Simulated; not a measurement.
# Ag, a composed functional: a self-consistent calculation at fixed positions

Program: an electronic-structure code (development build), plane waves with its own PAW datasets. The cell matches entry 9013049 of the Crystallography Open Database, at 0.995 times its volume per atom.

## Input

Lengths are in Å, energies in eV and positions fractional. Keys for the starting density, mixing and convergence are left out.

```yaml
crystal:
  lattice:
    - [0.0, 2.06427115, 2.06427115]
    - [2.06427115, 0.0, 2.06427115]
    - [2.06427115, 2.06427115, 0.0]
  atoms:
    - { symbol: Ag, position: [0.0, 0.0, 0.0] }
kpoints:
  mp_grid: { grid: [7, 7, 7], shift: [0.0, 0.0, 0.0] }
magnetization:
  spin_polarized: false
scf:
  occupations: { method: fermi_dirac }
  lower_state_search: "off"
hamiltonian:
  pseudopotentials: { kind: paw }
  xc: { exchange: { slater: 0.42, b88: 0.58 }, correlation: lda }
basis:
  ecutwfc: 420
```

## Result

- Free energy: -7576.3971 eV per cell, -7576.3971 eV per atom (its zero depends on the PAW datasets)
- Energy extrapolated to zero smearing: -7576.3955 eV per cell
- Valence electrons: 19
- k-points at the start of the run: 20
- Spin: not polarised

Electrons near each atom are the smooth valence density's integral over a sphere (radii in Å: Ag 1.40). The spheres may overlap, only waves up to 11 Å⁻¹ are summed, and the values aren't ionic charges.

| Atom | Electrons |
|---|---|
| Ag 1 | 18.09 |

Long-wave Fourier components of the smooth valence density, as its integral over the cell times exp(-iG·r), in electrons:

| h k l | d, Å | Re | Im |
|---|---|---|---|
| 0 0 1 | 2.384 | 10.3 | 0.00 |
| 0 1 0 | 2.384 | 10.3 | 0.00 |
| 1 0 0 | 2.384 | 10.3 | 0.00 |
| 1 1 1 | 2.384 | 10.3 | 0.00 |
| 0 1 1 | 2.064 | 8.73 | 0.00 |
| 1 0 1 | 2.064 | 8.73 | 0.00 |
| 1 1 0 | 2.064 | 8.73 | 0.00 |
| 1 2 1 | 1.460 | 4.74 | 0.00 |
| 2 1 1 | 1.460 | 4.74 | 0.00 |
| 0 1 -1 | 1.460 | 4.74 | 0.00 |
| 1 0 -1 | 1.460 | 4.74 | 0.00 |
| 1 1 2 | 1.460 | 4.74 | 0.00 |
| 1 -1 0 | 1.460 | 4.74 | 0.00 |
| 0 1 2 | 1.245 | 3.05 | 0.00 |

This state isn't known to be the ground state.
